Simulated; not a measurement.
# Ge4Ca2Be4, a composed functional: a self-consistent calculation at fixed positions

Program: an electronic-structure code (development build), plane waves with its own PAW datasets. The cell is strained, with displaced atoms. It was generated, and needn't be a real material.

## Input

Lengths are in Å, energies in eV and positions fractional. Keys for the starting density, mixing and convergence are left out.

```yaml
crystal:
  lattice:
    - [3.964129, -0.017154, 0.030547]
    - [-0.017154, 3.962158, -0.002601]
    - [0.07538, -0.00642, 9.820847]
  atoms:
    - { symbol: Ge, position: [0.311667, 0.276507, 0.376452] }
    - { symbol: Ge, position: [0.721761, 0.72409, 0.618148] }
    - { symbol: Ca, position: [0.250017, 0.231175, 0.752428] }
    - { symbol: Ca, position: [0.763377, 0.732227, 0.247309] }
    - { symbol: Be, position: [0.302817, 0.28528, 0.118978] }
    - { symbol: Be, position: [0.773945, 0.748966, 0.912683] }
    - { symbol: Ge, position: [0.825489, 0.294658, 0.97882] }
    - { symbol: Ge, position: [0.245966, 0.718164, 0.987527] }
    - { symbol: Be, position: [0.71132, 0.25913, 0.500949] }
    - { symbol: Be, position: [0.234731, 0.7459, 0.507471] }
kpoints:
  mp_grid: { grid: [5, 5, 2], shift: [0.0, 0.5, 0.0] }
magnetization:
  spin_polarized: false
scf:
  occupations: { method: cold, width: 0.0206 }
  lower_state_search: "off"
hamiltonian:
  pseudopotentials: { kind: paw }
  xc: { exchange: r2scan, correlation: pbesol }
basis:
  ecutwfc: 500
```

## Result

- Free energy: -21258.4369 eV per cell, -2125.8437 eV per atom (its zero depends on the PAW datasets)
- Energy extrapolated to zero smearing: -21258.4369 eV per cell
- Valence electrons: 84
- k-points at the start of the run: 26
- Spin: not polarised

Electrons near each atom are the smooth valence density's integral over a sphere (radii in Å: Ge 1.40, Ca 1.40, Be 1.31). The spheres may overlap, only waves up to 11 Å⁻¹ are summed, and the values aren't ionic charges.

| Atom | Electrons |
|---|---|
| Ge 1 | 13.32 |
| Ge 2 | 13.30 |
| Ca 3 | 8.54 |
| Ca 4 | 8.49 |
| Be 5 | 2.03 |
| Be 6 | 2.73 |
| Ge 7 | 13.51 |
| Ge 8 | 13.50 |
| Be 9 | 2.20 |
| Be 10 | 2.01 |

Long-wave Fourier components of the smooth valence density, as its integral over the cell times exp(-iG·r), in electrons:

| h k l | d, Å | Re | Im |
|---|---|---|---|
| 0 0 1 | 9.820 | 6.74 | 2.31 |
| 0 0 2 | 4.910 | 12.4 | 4.79 |
| 1 0 0 | 3.964 | -0.59 | -0.50 |
| 0 1 0 | 3.962 | -9.29 | 0.32 |
| 1 0 1 | 3.695 | 6.84 | 0.26 |
| 0 1 -1 | 3.676 | -0.20 | -0.97 |
| 0 1 1 | 3.673 | -5.01 | 1.36 |
| 1 0 -1 | 3.656 | 12.3 | -3.74 |
| 0 0 3 | 3.273 | 30.1 | 7.30 |
| 1 0 2 | 3.108 | 21.2 | -0.77 |
| 0 1 -2 | 3.085 | -24.6 | 2.23 |
| 0 1 2 | 3.082 | 14.9 | 0.46 |
| 1 0 -2 | 3.061 | -13.4 | 0.16 |
| 1 -1 0 | 2.814 | 10.4 | -0.49 |

This state isn't known to be the ground state.
